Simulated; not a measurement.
# Sr2MoMgCl6, r2SCAN: a self-consistent calculation at fixed positions

Program: an electronic-structure code (development build), plane waves with its own PAW datasets. The cell is a known structure type with other elements put in, then strained and with its atoms displaced. It was generated, and needn't be a real material.

## Input

Lengths are in Å, energies in eV and positions fractional. Keys for the starting density, mixing and convergence are left out.

```yaml
crystal:
  lattice:
    - [-0.00888, 6.616526, -0.005147]
    - [6.627892, -0.00714, 0.002689]
    - [3.308416, 3.306541, -4.683773]
  atoms:
    - { symbol: Sr, position: [0.25373, 0.747395, 0.479551] }
    - { symbol: Sr, position: [0.760897, 0.256893, 0.502303] }
    - { symbol: Mo, position: [0.996571, 0.011555, 0.983611] }
    - { symbol: Mg, position: [0.506037, 0.501369, 0.975409] }
    - { symbol: Cl, position: [0.202707, 0.231935, 0.541555] }
    - { symbol: Cl, position: [0.786185, 0.787161, 0.452851] }
    - { symbol: Cl, position: [0.223078, 0.265612, 0.999116] }
    - { symbol: Cl, position: [0.767739, 0.713385, 0.994941] }
    - { symbol: Cl, position: [0.296086, 0.793186, 0.986035] }
    - { symbol: Cl, position: [0.768029, 0.255458, 0.951283] }
kpoints:
  mp_grid: { grid: [4, 4, 4], shift: [0.0, 0.5, 0.5] }
magnetization:
  spin_polarized: false
scf:
  occupations: { method: gaussian, width: 0.0605 }
  lower_state_search: "off"
hamiltonian:
  pseudopotentials: { kind: paw }
  xc: r2scan
basis:
  ecutwfc: 500
```

## Result

- Free energy: -20518.0865 eV per cell, -2051.8087 eV per atom (its zero depends on the PAW datasets)
- Energy extrapolated to zero smearing: -20518.0846 eV per cell
- Valence electrons: 86
- k-points at the start of the run: 32
- Spin: not polarised

Electrons near each atom are the smooth valence density's integral over a sphere (radii in Å: Sr 1.40, Mo 1.40, Mg 1.40, Cl 1.28). The spheres may overlap, only waves up to 11 Å⁻¹ are summed, and the values aren't ionic charges.

| Atom | Electrons |
|---|---|
| Sr 1 | 7.93 |
| Sr 2 | 7.95 |
| Mo 3 | 13.73 |
| Mg 4 | 9.29 |
| Cl 5 | 6.64 |
| Cl 6 | 6.51 |
| Cl 7 | 6.44 |
| Cl 8 | 6.40 |
| Cl 9 | 6.39 |
| Cl 10 | 6.52 |

Long-wave Fourier components of the smooth valence density, as its integral over the cell times exp(-iG·r), in electrons:

| h k l | d, Å | Re | Im |
|---|---|---|---|
| 0 1 0 | 5.412 | 3.90 | -1.21 |
| 0 1 1 | 5.408 | 6.31 | -0.91 |
| 1 0 1 | 5.407 | 0.85 | 0.54 |
| 1 0 0 | 5.401 | 6.89 | 0.96 |
| 1 -1 0 | 4.688 | 15.8 | 2.39 |
| 0 0 1 | 4.683 | 16.3 | 3.73 |
| 1 1 1 | 4.677 | 15.7 | -1.38 |
| 1 -1 1 | 3.315 | 17.9 | 0.63 |
| 0 2 1 | 3.314 | 19.1 | -0.19 |
| 1 -1 -1 | 3.311 | 18.4 | -1.41 |
| 1 1 2 | 3.310 | 17.0 | 2.98 |
| 1 1 0 | 3.308 | 18.2 | -4.70 |
| 2 0 1 | 3.308 | 18.5 | 3.18 |
| 1 -2 0 | 2.828 | -2.49 | 1.68 |

This state isn't known to be the ground state.
